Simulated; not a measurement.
# NdO2Ni, PBE: a self-consistent calculation at fixed positions

Program: an electronic-structure code (development build), plane waves with its own PAW datasets. The cell is strained, with displaced atoms. It was generated, and needn't be a real material.

## Input

Lengths are in Å, energies in eV and positions fractional. Keys for the starting density, mixing and convergence are left out.

```yaml
crystal:
  lattice:
    - [3.922274, -0.105313, 0.107232]
    - [-0.105313, 3.838246, -0.055519]
    - [0.089733, -0.046459, 3.349404]
  atoms:
    - { symbol: Nd, position: [0.512033, 0.454345, 0.499981] }
    - { symbol: O, position: [0.469235, 0.944447, 0.997745] }
    - { symbol: O, position: [0.99899, 0.523842, 0.026453] }
    - { symbol: Ni, position: [0.078665, 0.971427, 0.992766] }
kpoints:
  mp_grid: { grid: [5, 5, 5], shift: [0.0, 0.5, 0.5] }
magnetization:
  spin_polarized: false
scf:
  occupations: { method: fermi_dirac }
  lower_state_search: "off"
hamiltonian:
  pseudopotentials: { kind: paw }
  xc: pbe
basis:
  ecutwfc: 420
```

## Result

- Free energy: -14305.3516 eV per cell, -3576.3379 eV per atom (its zero depends on the PAW datasets)
- Energy extrapolated to zero smearing: -14305.0910 eV per cell
- Valence electrons: 44
- k-points at the start of the run: 63
- Spin: not polarised

Electrons near each atom are the smooth valence density's integral over a sphere (radii in Å: Nd 1.40, O 0.95, Ni 1.38). The spheres may overlap, only waves up to 11 Å⁻¹ are summed, and the values aren't ionic charges.

| Atom | Electrons |
|---|---|
| Nd 1 | 11.57 |
| O 2 | 5.92 |
| O 3 | 5.72 |
| Ni 4 | 19.39 |

Long-wave Fourier components of the smooth valence density, as its integral over the cell times exp(-iG·r), in electrons:

| h k l | d, Å | Re | Im |
|---|---|---|---|
| 1 0 0 | 3.914 | 4.73 | -7.43 |
| 0 1 0 | 3.833 | 6.32 | 2.71 |
| 0 0 1 | 3.345 | 16.1 | -0.07 |
| 1 -1 0 | 2.814 | 7.52 | -10.4 |
| 1 1 0 | 2.668 | 10.1 | -4.36 |
| 1 0 1 | 2.612 | 16.7 | -7.33 |
| 0 1 -1 | 2.554 | 17.1 | 4.37 |
| 0 1 1 | 2.488 | 16.6 | 6.73 |
| 1 0 -1 | 2.479 | 15.3 | -6.65 |
| 1 -1 1 | 2.217 | -1.47 | -4.72 |
| 1 1 1 | 2.104 | 1.17 | -4.42 |
| 1 -1 -1 | 2.095 | -1.37 | -6.39 |
| 1 1 -1 | 2.068 | 0.81 | -6.23 |
| 2 0 0 | 1.957 | 14.3 | -8.00 |

This state isn't known to be the ground state.
